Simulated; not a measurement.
# ZnRb, r2SCAN: a self-consistent calculation at fixed positions

Program: an electronic-structure code (development build), plane waves with its own PAW datasets. The cell is a known structure type with other elements put in, then strained and with its atoms displaced. It was generated, and needn't be a real material.

## Input

Lengths are in Å, energies in eV and positions fractional. Keys for the starting density, mixing and convergence are left out.

```yaml
crystal:
  lattice:
    - [3.66019, -0.045336, 0.007205]
    - [-0.045336, 3.563923, -0.050637]
    - [0.007205, -0.050637, 3.532319]
  atoms:
    - { symbol: Zn, position: [0.484456, 0.452856, 0.476918] }
    - { symbol: Rb, position: [0.892076, 0.878402, 0.026527] }
kpoints:
  mp_grid: { grid: [5, 5, 5], shift: [0.5, 0.5, 0.5] }
magnetization:
  spin_polarized: false
scf:
  occupations: { method: gaussian, width: 0.0111 }
  lower_state_search: "off"
hamiltonian:
  pseudopotentials: { kind: paw }
  xc: r2scan
basis:
  ecutwfc: 500
```

## Result

- Free energy: -6601.4425 eV per cell, -3300.7212 eV per atom (its zero depends on the PAW datasets)
- Energy extrapolated to zero smearing: -6601.4423 eV per cell
- Valence electrons: 21
- k-points at the start of the run: 63
- Spin: not polarised

Electrons near each atom are the smooth valence density's integral over a sphere (radii in Å: Zn 1.40, Rb 1.40). The spheres may overlap, only waves up to 11 Å⁻¹ are summed, and the values aren't ionic charges.

| Atom | Electrons |
|---|---|
| Zn 1 | 11.21 |
| Rb 2 | 7.64 |

Long-wave Fourier components of the smooth valence density, as its integral over the cell times exp(-iG·r), in electrons:

| h k l | d, Å | Re | Im |
|---|---|---|---|
| 1 0 0 | 3.659 | -5.29 | 2.29 |
| 0 1 0 | 3.562 | -5.20 | 0.76 |
| 0 0 1 | 3.531 | -4.24 | -2.14 |
| 1 -1 0 | 2.585 | 10.8 | -1.81 |
| 1 0 1 | 2.545 | 10.2 | 3.41 |
| 0 1 -1 | 2.544 | 9.46 | 3.72 |
| 1 0 -1 | 2.537 | 9.75 | 2.03 |
| 1 1 0 | 2.521 | 7.42 | 6.05 |
| 0 1 1 | 2.473 | 9.33 | 4.93 |
| 1 -1 1 | 2.109 | -4.49 | -0.20 |
| 1 1 -1 | 2.069 | -6.42 | 0.50 |
| 1 -1 -1 | 2.063 | -4.08 | 2.37 |
| 1 1 1 | 2.035 | -4.98 | -1.41 |
| 2 0 0 | 1.830 | 6.10 | 2.44 |

This state isn't known to be the ground state.
